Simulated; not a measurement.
# SeO2Yb2, r2SCAN with spin-orbit coupling: a self-consistent calculation at fixed positions

Program: an electronic-structure code (development build), plane waves with its own PAW datasets. The cell matches entry 2310838 of the Crystallography Open Database, at 1.020 times its volume per atom.

## Input

Lengths are in Å, energies in eV and positions fractional. Keys for the starting density, mixing and convergence are left out.

```yaml
crystal:
  lattice:
    - [1.893259, 3.279218, 0.0]
    - [-1.893259, 3.279218, 0.0]
    - [0.0, 0.0, 6.742437]
  atoms:
    - { symbol: Se, position: [0.0, 0.0, 0.0] }
    - { symbol: O, position: [0.3333, 0.3334, 0.62] }
    - { symbol: O, position: [0.6667, 0.6666, 0.38] }
    - { symbol: Yb, position: [0.3333, 0.3334, 0.29], spin: 1, spin_axis: [0.0, 0.0, 1.0] }
    - { symbol: Yb, position: [0.6667, 0.6666, 0.71], spin: 1, spin_axis: [0.0, 0.0, 1.0] }
kpoints:
  mp_grid: { grid: [6, 6, 3], shift: [0.0, 0.0, 0.0] }
magnetization:
  noncollinear: true
  spin_orbit: true
scf:
  occupations: { method: fermi_dirac }
hamiltonian:
  pseudopotentials: { kind: paw_fr }
  xc: r2scan
basis:
  ecutwfc: 500
```

## Result

- Free energy: -34185.7745 eV per cell, -6837.1549 eV per atom (its zero depends on the PAW datasets)
- Energy extrapolated to zero smearing: -34185.7195 eV per cell
- Valence electrons: 76
- k-points at the start of the run: 34
- Spin: spinor wavefunctions
- Total spin moment of the cell: about (0.0, 0.0, 1.6) μB

Electrons near each atom are the smooth valence density's integral over a sphere (radii in Å: Se 1.40, O 0.95, Yb 1.40). The spheres may overlap, only waves up to 11 Å⁻¹ are summed, and the values aren't ionic charges. The spin moments are the program's own, under a smooth weight round each atom that overlaps its neighbours', so an atom can show some of a neighbour's spin and they needn't add up to the total.

| Atom | Electrons | Spin moment (x, y, z), μB |
|---|---|---|
| Se 1 | 15.24 | 0.00, 0.00, 0.04 |
| O 2 | 5.75 | 0.00, 0.00, 0.06 |
| O 3 | 5.75 | 0.00, 0.00, 0.06 |
| Yb 4 | 22.03 | 0.00, 0.00, 0.73 |
| Yb 5 | 22.03 | 0.00, 0.00, 0.73 |

Long-wave Fourier components of the smooth valence density, as the integral over the cell of the density times exp(-iG·r), in electrons:

| h k l | d, Å | Re | Im |
|---|---|---|---|
| 0 0 1 | 6.742 | -4.44 | 0.00 |
| 0 0 2 | 3.371 | -18.1 | 0.00 |
| 0 1 0 | 3.279 | -10.5 | 0.00 |
| 1 1 0 | 3.279 | -10.4 | 0.00 |
| 1 0 0 | 3.279 | -10.4 | 0.00 |
| 0 1 1 | 2.949 | -3.48 | 0.00 |
| 0 1 -1 | 2.949 | 39.9 | 0.00 |
| 1 0 1 | 2.949 | -3.50 | 0.00 |
| 1 0 -1 | 2.949 | 39.9 | 0.00 |
| 1 1 1 | 2.949 | 39.9 | 0.00 |
| 1 1 -1 | 2.949 | -3.50 | 0.00 |
| 0 1 2 | 2.351 | 25.9 | 0.00 |
| 0 1 -2 | 2.351 | 15.8 | 0.00 |
| 1 0 2 | 2.351 | 25.9 | 0.00 |

This state isn't known to be the ground state.
